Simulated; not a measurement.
# O2Rb2Cu2, r2SCAN: a self-consistent calculation at fixed positions

Program: an electronic-structure code (development build), plane waves with its own PAW datasets. The cell is a known structure type with other elements put in, at an estimated volume. It was generated, and needn't be a real material.

## Input

Lengths are in Å, energies in eV and positions fractional. Keys for the starting density, mixing and convergence are left out.

```yaml
crystal:
  lattice:
    - [-4.9267283, 0.0, 0.0]
    - [0.0, 0.0, 5.71426911]
    - [0.0, 4.95869546, 2.85713455]
  atoms:
    - { symbol: O, position: [0.75, 0.1337, 0.7342] }
    - { symbol: O, position: [0.25, 0.8679, 0.2658] }
    - { symbol: Rb, position: [0.75, 0.6725, 0.655] }
    - { symbol: Rb, position: [0.25, 0.3275, 0.345] }
    - { symbol: Cu, position: [0.0, 0.0062, 0.0] }
    - { symbol: Cu, position: [0.5, 0.0062, 0.0] }
kpoints:
  mp_grid: { grid: [4, 4, 4], shift: [0.5, 0.0, 0.0] }
magnetization:
  spin_polarized: false
scf:
  occupations: { method: fermi_dirac }
  lower_state_search: "off"
hamiltonian:
  pseudopotentials: { kind: paw }
  xc: r2scan
basis:
  ecutwfc: 500
```

## Result

- Free energy: -20956.6967 eV per cell, -3492.7828 eV per atom (its zero depends on the PAW datasets)
- Energy extrapolated to zero smearing: -20956.6966 eV per cell
- Valence electrons: 68
- k-points at the start of the run: 14
- Spin: not polarised

Electrons near each atom are the smooth valence density's integral over a sphere (radii in Å: O 0.95, Rb 1.40, Cu 1.40). The spheres may overlap, only waves up to 11 Å⁻¹ are summed, and the values aren't ionic charges.

| Atom | Electrons |
|---|---|
| O 1 | 5.69 |
| O 2 | 5.69 |
| Rb 3 | 7.49 |
| Rb 4 | 7.49 |
| Cu 5 | 19.32 |
| Cu 6 | 19.32 |

Long-wave Fourier components of the smooth valence density, as the integral over the cell of the density times exp(-iG·r), in electrons:

| h k l | d, Å | Re | Im |
|---|---|---|---|
| 0 0 1 | 4.959 | 25.6 | 0.00 |
| 0 1 0 | 4.951 | 35.6 | -1.37 |
| 0 1 1 | 4.951 | 35.6 | -1.37 |
| 1 0 1 | 3.495 | -18.1 | 0.00 |
| 1 0 -1 | 3.495 | 18.1 | 0.00 |
| 1 1 0 | 3.492 | -1.45 | -0.03 |
| 1 -1 0 | 3.492 | 1.45 | -0.03 |
| 1 1 1 | 3.492 | 1.45 | 0.03 |
| 1 -1 -1 | 3.492 | -1.45 | 0.03 |
| 0 1 -1 | 2.861 | 29.1 | -1.08 |
| 0 1 2 | 2.861 | 29.1 | -1.08 |
| 0 2 1 | 2.857 | 44.7 | -2.30 |
| 0 0 2 | 2.479 | 16.5 | 0.00 |
| 0 2 0 | 2.476 | 21.9 | -2.04 |

This state isn't known to be the ground state.
